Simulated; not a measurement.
# YPb, r2SCAN: a self-consistent calculation at fixed positions

Program: an electronic-structure code (development build), plane waves with its own PAW datasets. The cell is a known structure type with other elements put in, then strained and with its atoms displaced. It was generated, and needn't be a real material.

## Input

Lengths are in Å, energies in eV and positions fractional. Keys for the starting density, mixing and convergence are left out.

```yaml
crystal:
  lattice:
    - [3.656099, 0.078009, -0.007993]
    - [0.078009, 3.784941, 0.074994]
    - [-0.007993, 0.074994, 3.838922]
  atoms:
    - { symbol: "Y", position: [0.504726, 0.494547, 0.484868] }
    - { symbol: Pb, position: [0.02486, 0.980175, 0.002672] }
kpoints:
  mp_grid: { grid: [5, 5, 5], shift: [0.0, 0.0, 0.0] }
magnetization:
  spin_polarized: false
scf:
  occupations: { method: methfessel_paxton, width: 0.0495 }
  lower_state_search: "off"
hamiltonian:
  pseudopotentials: { kind: paw }
  xc: r2scan
basis:
  ecutwfc: 500
```

## Result

- Free energy: -15781.5299 eV per cell, -7890.7649 eV per atom (its zero depends on the PAW datasets)
- Energy extrapolated to zero smearing: -15781.5300 eV per cell
- Valence electrons: 25
- k-points at the start of the run: 63
- Spin: not polarised

Electrons near each atom are the smooth valence density's integral over a sphere (radii in Å: Y 1.40, Pb 1.40). The spheres may overlap, only waves up to 11 Å⁻¹ are summed, and the values aren't ionic charges.

| Atom | Electrons |
|---|---|
| Y 1 | 8.85 |
| Pb 2 | 12.25 |

Long-wave Fourier components of the smooth valence density, as its integral over the cell times exp(-iG·r), in electrons:

| h k l | d, Å | Re | Im |
|---|---|---|---|
| 0 0 1 | 3.837 | 2.77 | -0.80 |
| 0 1 0 | 3.780 | 2.65 | 0.94 |
| 1 0 0 | 3.654 | 2.62 | -1.23 |
| 0 1 1 | 2.748 | 11.4 | 1.34 |
| 1 1 0 | 2.684 | 11.2 | -0.19 |
| 1 0 -1 | 2.653 | 10.8 | -1.46 |
| 0 1 -1 | 2.641 | 10.8 | 0.64 |
| 1 0 1 | 2.639 | 10.8 | -0.82 |
| 1 -1 0 | 2.574 | 10.2 | -2.00 |
| 1 1 1 | 2.225 | 1.57 | -0.58 |
| 1 1 -1 | 2.175 | 1.48 | 0.23 |
| 1 -1 -1 | 2.168 | 1.31 | -0.72 |
| 1 -1 1 | 2.107 | 1.13 | -1.43 |
| 0 0 2 | 1.918 | 6.47 | 0.37 |

This state isn't known to be the ground state.
